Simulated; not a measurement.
# MnAuCl, r2SCAN0: a self-consistent calculation at fixed positions

Program: an electronic-structure code (development build), plane waves with its own PAW datasets. The cell is a known structure type with other elements put in, then strained and with its atoms displaced. It was generated, and needn't be a real material.

## Input

Lengths are in Å, energies in eV and positions fractional. Keys for the starting density, mixing and convergence are left out.

```yaml
crystal:
  lattice:
    - [0.05064, 3.010447, 3.033193]
    - [3.077375, -0.064592, 3.148425]
    - [3.039454, 3.087759, -0.026671]
  atoms:
    - { symbol: Mn, position: [0.497975, 0.593698, 0.403342], spin: 4.5 }
    - { symbol: Au, position: [0.272658, 0.265145, 0.230477] }
    - { symbol: Cl, position: [0.06378, 0.923328, 0.010913] }
kpoints:
  mp_grid: { grid: [3, 3, 3], shift: [0, 0, 0] }
magnetization:
  spin_polarized: true
scf:
  occupations: { method: fermi_dirac }
hamiltonian:
  pseudopotentials: { kind: paw }
  xc: r2scan0
basis:
  ecutwfc: 500
```

## Result

The hybrid ran on the mesh above. Its free energy and density were then corrected to a 5×5×5 mesh, by adding the change that an r2SCAN run showed between the two meshes.

- Free energy: -18145.8803 eV per cell, -6048.6268 eV per atom (its zero depends on the PAW datasets)
- Valence electrons: 41
- k-points at the start of the run: 14
- Spin: collinear
- Total spin moment of the cell: about 4.8 μB

Electrons near each atom are the smooth valence density's integral over a sphere (radii in Å: Mn 1.40, Au 1.40, Cl 1.28). The spheres may overlap, only waves up to 11 Å⁻¹ are summed, and the values aren't ionic charges. The spin moments are the program's own, from other spheres that don't overlap.

| Atom | Electrons | Spin moment, μB |
|---|---|---|
| Mn 1 | 14.03 | 4.31 |
| Au 2 | 18.14 | 0.05 |
| Cl 3 | 6.36 | -0.01 |

Long-wave Fourier components of the smooth valence density, as its integral over the cell times exp(-iG·r), in electrons:

| h k l | d, Å | Re | Im |
|---|---|---|---|
| 0 1 0 | 3.630 | -6.81 | -5.23 |
| 0 0 1 | 3.571 | -3.42 | -20.1 |
| 1 1 1 | 3.532 | -5.46 | 13.0 |
| 1 0 0 | 3.455 | -9.17 | -14.8 |
| 1 1 0 | 3.101 | 0.65 | -2.63 |
| 1 0 1 | 3.079 | -0.33 | 4.71 |
| 0 1 1 | 3.032 | 1.74 | 1.29 |
| 0 1 -1 | 2.237 | 12.9 | -8.58 |
| 1 2 1 | 2.200 | 16.7 | -5.17 |
| 1 1 2 | 2.166 | 16.4 | 4.86 |
| 1 -1 0 | 2.155 | 15.7 | 2.85 |
| 1 0 -1 | 2.137 | 16.0 | -7.19 |
| 2 1 1 | 2.136 | 17.3 | -2.30 |
| 1 2 0 | 1.903 | 0.26 | 13.3 |

This state isn't known to be the ground state.
